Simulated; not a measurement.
# Al2K2O4, Hartree-Fock: a self-consistent calculation at fixed positions

Program: an electronic-structure code (development build), plane waves with its own PAW datasets. The cell is strained, with displaced atoms. It was generated, and needn't be a real material.

## Input

Lengths are in Å, energies in eV and positions fractional. Keys for the starting density, mixing and convergence are left out.

```yaml
crystal:
  lattice:
    - [0.009969, 3.929167, 3.930032]
    - [3.972518, 0.02594, 3.91406]
    - [4.013722, 3.9544, -0.015263]
  atoms:
    - { symbol: Al, position: [0.117736, 0.154035, 0.146783] }
    - { symbol: Al, position: [0.894969, 0.838732, 0.915853] }
    - { symbol: K, position: [0.421605, 0.358061, 0.352456] }
    - { symbol: K, position: [0.670498, 0.636537, 0.605644] }
    - { symbol: O, position: [0.005751, 0.040384, 0.974054] }
    - { symbol: O, position: [0.464703, 0.997481, 0.059574] }
    - { symbol: O, position: [0.998267, 0.981559, 0.532617] }
    - { symbol: O, position: [0.988621, 0.527168, 0.981552] }
kpoints:
  mp_grid: { grid: [3, 3, 2], shift: [0, 0, 0] }
magnetization:
  spin_polarized: false
scf:
  occupations: { method: fermi_dirac }
hamiltonian:
  pseudopotentials: { kind: paw }
  xc: hf
basis:
  ecutwfc: 420
```

## Result

The hybrid ran on the mesh above. Its free energy and density were then corrected to a 4×4×4 mesh, by adding the change that a PBE run showed between the two meshes.

- Free energy: -6343.5080 eV per cell, -792.9385 eV per atom (its zero depends on the PAW datasets)
- Valence electrons: 48
- k-points at the start of the run: 10
- Spin: not polarised

Electrons near each atom are the smooth valence density's integral over a sphere (radii in Å: Al 1.40, K 1.40, O 0.95). The spheres may overlap, only waves up to 11 Å⁻¹ are summed, and the values aren't ionic charges.

| Atom | Electrons |
|---|---|
| Al 1 | 5.07 |
| Al 2 | 5.65 |
| K 3 | 7.80 |
| K 4 | 7.80 |
| O 5 | 5.90 |
| O 6 | 5.94 |
| O 7 | 5.91 |
| O 8 | 6.13 |

Long-wave Fourier components of the smooth valence density, as the integral over the cell of the density times exp(-iG·r), in electrons:

| h k l | d, Å | Re | Im |
|---|---|---|---|
| 0 0 1 | 4.591 | 3.53 | -0.91 |
| 1 1 1 | 4.567 | -2.98 | -0.66 |
| 1 0 0 | 4.552 | 4.27 | 1.62 |
| 0 1 0 | 4.528 | 4.18 | 0.16 |
| 0 1 1 | 3.988 | -1.77 | -1.80 |
| 1 1 0 | 3.930 | -1.29 | -1.33 |
| 1 0 1 | 3.929 | 0.14 | 3.56 |
| 1 1 2 | 2.817 | -9.57 | 0.87 |
| 1 0 -1 | 2.810 | 10.0 | -8.43 |
| 1 2 1 | 2.788 | -9.87 | -0.78 |
| 1 -1 0 | 2.781 | 9.36 | -4.45 |
| 2 1 1 | 2.779 | -9.06 | 3.63 |
| 0 1 -1 | 2.778 | 9.33 | -1.16 |
| 0 1 2 | 2.412 | 12.4 | -1.93 |

This state isn't known to be the ground state.
